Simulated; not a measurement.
# ScSe, PBE: a self-consistent calculation at fixed positions

Program: an electronic-structure code (development build), plane waves with its own PAW datasets. The cell is a known structure type with other elements put in, then strained and with its atoms displaced. It was generated, and needn't be a real material.

## Input

Lengths are in Å, energies in eV and positions fractional. Keys for the starting density, mixing and convergence are left out.

```yaml
crystal:
  lattice:
    - [0.002639, 2.720105, 2.716324]
    - [2.774168, -0.011499, 2.730463]
    - [2.819952, 2.780028, -0.057283]
  atoms:
    - { symbol: Sc, position: [0.519155, 0.380315, 0.549674] }
    - { symbol: Se, position: [0.013829, 0.986058, 0.075308] }
kpoints:
  mp_grid: { grid: [6, 6, 6], shift: [0.5, 0.0, 0.5] }
magnetization:
  spin_polarized: false
scf:
  occupations: { method: fermi_dirac }
  lower_state_search: "off"
hamiltonian:
  pseudopotentials: { kind: paw }
  xc: pbe
basis:
  ecutwfc: 420
```

## Result

- Free energy: -7607.5585 eV per cell, -3803.7793 eV per atom (its zero depends on the PAW datasets)
- Energy extrapolated to zero smearing: -7607.5286 eV per cell
- Valence electrons: 27
- k-points at the start of the run: 108
- Spin: not polarised

Electrons near each atom are the smooth valence density's integral over a sphere (radii in Å: Sc 1.40, Se 1.40). The spheres may overlap, only waves up to 11 Å⁻¹ are summed, and the values aren't ionic charges.

| Atom | Electrons |
|---|---|
| Sc 1 | 9.69 |
| Se 2 | 15.28 |

Long-wave Fourier components of the smooth valence density, as the integral over the cell of the density times exp(-iG·r), in electrons:

| h k l | d, Å | Re | Im |
|---|---|---|---|
| 0 0 1 | 3.259 | 3.81 | -3.19 |
| 0 1 0 | 3.188 | 6.47 | -3.62 |
| 1 1 1 | 3.170 | 3.76 | -7.31 |
| 1 0 0 | 3.166 | 4.71 | -0.18 |
| 0 1 1 | 2.795 | 15.0 | -1.34 |
| 1 0 1 | 2.755 | 14.1 | -7.92 |
| 1 1 0 | 2.751 | 15.0 | 3.49 |
| 1 1 2 | 1.979 | 8.54 | -6.22 |
| 1 0 -1 | 1.976 | 11.0 | 3.65 |
| 0 1 -1 | 1.972 | 8.45 | 7.60 |
| 1 2 1 | 1.946 | 8.90 | 0.62 |
| 1 -1 0 | 1.946 | 9.98 | -4.33 |
| 2 1 1 | 1.922 | 10.1 | -3.20 |
| 0 1 2 | 1.700 | 1.09 | -5.25 |

This state isn't known to be the ground state.
